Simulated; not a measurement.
# Nb4Br16Si, r2SCAN: a self-consistent calculation at fixed positions

Program: an electronic-structure code (development build), plane waves with its own PAW datasets. The cell is a crystal's, with a point defect. It was generated, and needn't be a real material.

## Input

Lengths are in Å, energies in eV and positions fractional. Keys for the starting density, mixing and convergence are left out.

```yaml
crystal:
  lattice:
    - [-4.358064, 3.486287, 4.591242]
    - [4.08256, -3.732611, 4.852754]
    - [8.295358, 7.044712, -0.122292]
  atoms:
    - { symbol: Nb, position: [0.100155, 0.897412, 0.107944] }
    - { symbol: Nb, position: [0.629241, 0.398324, 0.611069] }
    - { symbol: Nb, position: [0.38218, 0.605065, 0.394836] }
    - { symbol: Nb, position: [0.904256, 0.12599, 0.891283] }
    - { symbol: Br, position: [0.196396, 0.236311, 0.018639] }
    - { symbol: Br, position: [0.697722, 0.725178, 0.524889] }
    - { symbol: Br, position: [0.29436, 0.264025, 0.487995] }
    - { symbol: Br, position: [0.805004, 0.741674, 0.982156] }
    - { symbol: Br, position: [0.306309, 0.769208, 0.996254] }
    - { symbol: Br, position: [0.796896, 0.254611, 0.496036] }
    - { symbol: Br, position: [0.464717, 0.498785, 0.772384] }
    - { symbol: Br, position: [0.968296, 0.996896, 0.269158] }
    - { symbol: Br, position: [0.199207, 0.741543, 0.517473] }
    - { symbol: Br, position: [0.719836, 0.237876, 0.001548] }
    - { symbol: Br, position: [0.030712, 0.025349, 0.729528] }
    - { symbol: Br, position: [0.519827, 0.526198, 0.227285] }
    - { symbol: Br, position: [0.448899, 0.959999, 0.256239] }
    - { symbol: Br, position: [0.923737, 0.453191, 0.7705] }
    - { symbol: Br, position: [0.072639, 0.563343, 0.237251] }
    - { symbol: Br, position: [0.561609, 0.035174, 0.744389] }
    - { symbol: Si, position: [0.639008, 0.951255, 0.118752] }
kpoints:
  mp_grid: { grid: [3, 3, 2], shift: [0.0, 0.0, 0.5] }
magnetization:
  spin_polarized: false
scf:
  occupations: { method: fermi_dirac, width: 0.0291 }
  lower_state_search: "off"
hamiltonian:
  pseudopotentials: { kind: paw }
  xc: r2scan
basis:
  ecutwfc: 500
```

## Result

- Free energy: -63594.1626 eV per cell, -3028.2935 eV per atom (its zero depends on the PAW datasets)
- Energy extrapolated to zero smearing: -63594.1518 eV per cell
- Valence electrons: 168
- k-points at the start of the run: 9
- Spin: not polarised

Electrons near each atom are the smooth valence density's integral over a sphere (radii in Å: Nb 1.40, Br 1.40, Si 1.40). The spheres may overlap, only waves up to 11 Å⁻¹ are summed, and the values aren't ionic charges.

| Atom | Electrons |
|---|---|
| Nb 1 | 11.48 |
| Nb 2 | 11.38 |
| Nb 3 | 11.37 |
| Nb 4 | 11.68 |
| Br 5 | 6.26 |
| Br 6 | 6.21 |
| Br 7 | 6.12 |
| Br 8 | 6.16 |
| Br 9 | 6.21 |
| Br 10 | 6.24 |
| Br 11 | 6.15 |
| Br 12 | 6.24 |
| Br 13 | 6.17 |
| Br 14 | 6.43 |
| Br 15 | 6.23 |
| Br 16 | 6.22 |
| Br 17 | 6.31 |
| Br 18 | 6.21 |
| Br 19 | 6.19 |
| Br 20 | 6.12 |
| Si 21 | 3.28 |

Long-wave Fourier components of the smooth valence density, as its integral over the cell times exp(-iG·r), in electrons:

| h k l | d, Å | Re | Im |
|---|---|---|---|
| 0 0 1 | 10.731 | 3.70 | -0.71 |
| 0 1 0 | 7.249 | 1.69 | 0.71 |
| 1 0 0 | 7.060 | 0.70 | 2.68 |
| 1 0 -1 | 6.328 | 46.1 | 0.02 |
| 0 1 1 | 6.193 | 49.2 | -3.20 |
| 0 1 -1 | 5.836 | 4.00 | 2.68 |
| 1 0 1 | 5.545 | 1.40 | 2.61 |
| 1 -1 0 | 5.483 | 6.68 | 4.40 |
| 0 0 2 | 5.365 | 8.80 | -3.86 |
| 1 -1 -1 | 5.232 | -2.47 | 2.11 |
| 1 1 0 | 4.718 | 40.4 | -3.61 |
| 1 0 -2 | 4.600 | -0.78 | -1.62 |
| 1 -1 1 | 4.595 | 1.81 | 1.10 |
| 0 1 2 | 4.451 | 2.29 | -3.65 |

This state isn't known to be the ground state.
